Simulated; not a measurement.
# Ge2CaZn2O5Li5Bi, a composed functional: a self-consistent calculation at fixed positions

Program: an electronic-structure code (development build), plane waves with its own PAW datasets. The cell is a stack of two films. It was generated, and needn't be a real material.

## Input

Lengths are in Å, energies in eV and positions fractional. Keys for the starting density, mixing and convergence are left out.

```yaml
crystal:
  lattice:
    - [6.184483, 0.022269, -0.019924]
    - [0.745106, 4.092659, 0.023084]
    - [-0.031488, 0.060145, 9.648241]
  atoms:
    - { symbol: Ge, position: [0.633298, 0.466763, 0.365028] }
    - { symbol: Ge, position: [0.977303, 0.815662, 0.051007] }
    - { symbol: Ca, position: [0.319632, 0.15059, 0.203205] }
    - { symbol: Zn, position: [0.867191, 0.849251, 0.304516] }
    - { symbol: Zn, position: [0.732718, 0.426975, 0.108886] }
    - { symbol: O, position: [0.687522, 0.486174, 0.874395] }
    - { symbol: O, position: [0.962918, 0.975215, 0.727313] }
    - { symbol: Li, position: [0.952899, 0.476374, 0.677646] }
    - { symbol: Bi, position: [0.758193, 0.983803, 0.892374] }
    - { symbol: Li, position: [0.249325, 0.980787, 0.606628] }
    - { symbol: O, position: [0.238771, 0.457348, 0.546662] }
    - { symbol: Li, position: [0.206017, 0.978273, 0.881833] }
    - { symbol: Li, position: [0.71987, 0.984522, 0.569892] }
    - { symbol: O, position: [0.478963, 0.984361, 0.735833] }
    - { symbol: O, position: [0.710053, 0.501868, 0.532972] }
    - { symbol: Li, position: [0.505975, 0.464731, 0.690581] }
kpoints:
  mp_grid: { grid: [3, 5, 2], shift: [0.0, 0.0, 0.5] }
magnetization:
  spin_polarized: false
scf:
  occupations: { method: fermi_dirac }
  lower_state_search: "off"
hamiltonian:
  pseudopotentials: { kind: paw }
  xc: { exchange: r2scan, correlation: pbe }
basis:
  ecutwfc: 500
```

## Result

- Free energy: -33352.1526 eV per cell, -2084.5095 eV per atom (its zero depends on the PAW datasets)
- Energy extrapolated to zero smearing: -33352.0893 eV per cell
- Valence electrons: 122
- k-points at the start of the run: 15
- Spin: not polarised

Electrons near each atom are the smooth valence density's integral over a sphere (radii in Å: Ge 1.40, Ca 1.40, Zn 1.40, O 0.95, Li 1.40, Bi 1.40). The spheres may overlap, only waves up to 11 Å⁻¹ are summed, and the values aren't ionic charges.

| Atom | Electrons |
|---|---|
| Ge 1 | 13.60 |
| Ge 2 | 13.80 |
| Ca 3 | 8.32 |
| Zn 4 | 11.22 |
| Zn 5 | 11.33 |
| O 6 | 5.75 |
| O 7 | 5.74 |
| Li 8 | 3.03 |
| Bi 9 | 13.44 |
| Li 10 | 3.24 |
| O 11 | 5.48 |
| Li 12 | 2.89 |
| Li 13 | 3.04 |
| O 14 | 5.64 |
| O 15 | 5.81 |
| Li 16 | 3.30 |

Long-wave Fourier components of the smooth valence density, as its integral over the cell times exp(-iG·r), in electrons:

| h k l | d, Å | Re | Im |
|---|---|---|---|
| 0 0 1 | 9.648 | 8.71 | -3.69 |
| 1 0 0 | 6.080 | 4.17 | 38.7 |
| 1 0 -1 | 5.164 | 8.08 | 11.5 |
| 1 0 1 | 5.124 | 17.9 | 7.66 |
| 0 0 2 | 4.824 | -3.66 | 0.05 |
| 0 1 0 | 4.090 | 1.63 | 6.56 |
| 1 0 -2 | 3.795 | 25.0 | 11.7 |
| 0 1 1 | 3.782 | 16.1 | 18.3 |
| 1 0 2 | 3.763 | -11.5 | -4.56 |
| 0 1 -1 | 3.749 | 16.0 | -7.41 |
| 1 1 0 | 3.723 | 10.2 | 7.46 |
| 1 1 1 | 3.481 | 2.02 | 5.94 |
| 1 1 -1 | 3.466 | 2.84 | 8.20 |
| 0 0 3 | 3.216 | 5.20 | -1.06 |

This state isn't known to be the ground state.
